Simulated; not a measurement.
# Sb2F6, PBE: a self-consistent calculation at fixed positions

Program: an electronic-structure code (development build), plane waves with its own PAW datasets. The cell is strained, with displaced atoms. It was generated, and needn't be a real material.

## Input

Lengths are in Å, energies in eV and positions fractional. Keys for the starting density, mixing and convergence are left out.

```yaml
crystal:
  lattice:
    - [2.535394, 3.747809, -0.071419]
    - [2.569202, -3.770242, 0.060675]
    - [0.015756, 0.128553, -7.359043]
  atoms:
    - { symbol: Sb, position: [0.154458, 0.745604, 0.744133] }
    - { symbol: Sb, position: [0.785535, 0.27403, 0.241798] }
    - { symbol: F, position: [0.581394, 0.732023, 0.755482] }
    - { symbol: F, position: [0.655115, 0.555736, 0.234728] }
    - { symbol: F, position: [0.007939, 0.421045, 0.930846] }
    - { symbol: F, position: [0.040736, 0.448361, 0.589415] }
    - { symbol: F, position: [0.470732, 0.090838, 0.055804] }
    - { symbol: F, position: [0.442968, 0.052312, 0.414464] }
kpoints:
  mp_grid: { grid: [4, 4, 3], shift: [0.0, 0.0, 0.5] }
magnetization:
  spin_polarized: false
scf:
  occupations: { method: fermi_dirac }
  lower_state_search: "off"
hamiltonian:
  pseudopotentials: { kind: paw }
  xc: pbe
basis:
  ecutwfc: 420
```

## Result

- Free energy: -17817.4735 eV per cell, -2227.1842 eV per atom (its zero depends on the PAW datasets)
- Energy extrapolated to zero smearing: -17817.4735 eV per cell
- Valence electrons: 72
- k-points at the start of the run: 26
- Spin: not polarised

Electrons near each atom are the smooth valence density's integral over a sphere (radii in Å: Sb 1.40, F 0.96). The spheres may overlap, only waves up to 11 Å⁻¹ are summed, and the values aren't ionic charges.

| Atom | Electrons |
|---|---|
| Sb 1 | 13.97 |
| Sb 2 | 14.46 |
| F 3 | 6.73 |
| F 4 | 6.99 |
| F 5 | 6.73 |
| F 6 | 6.90 |
| F 7 | 6.74 |
| F 8 | 6.73 |

Long-wave Fourier components of the smooth valence density, as the integral over the cell of the density times exp(-iG·r), in electrons:

| h k l | d, Å | Re | Im |
|---|---|---|---|
| 0 0 1 | 7.356 | 2.09 | 0.70 |
| 0 1 0 | 4.240 | -8.45 | -2.04 |
| 1 0 0 | 4.205 | -0.14 | 4.48 |
| 1 -1 0 | 3.757 | -29.4 | -4.84 |
| 0 1 -1 | 3.699 | 23.1 | 0.81 |
| 1 0 1 | 3.688 | 18.7 | 15.1 |
| 0 0 2 | 3.678 | -18.1 | -1.84 |
| 0 1 1 | 3.648 | -24.5 | -6.42 |
| 1 0 -1 | 3.614 | -20.0 | -8.73 |
| 1 -1 1 | 3.394 | -8.32 | -1.12 |
| 1 -1 -1 | 3.299 | 7.97 | 0.15 |
| 1 0 2 | 2.801 | 0.97 | -12.2 |
| 0 1 -2 | 2.801 | 7.51 | -15.9 |
| 0 1 2 | 2.756 | 7.11 | -8.73 |

This state isn't known to be the ground state.
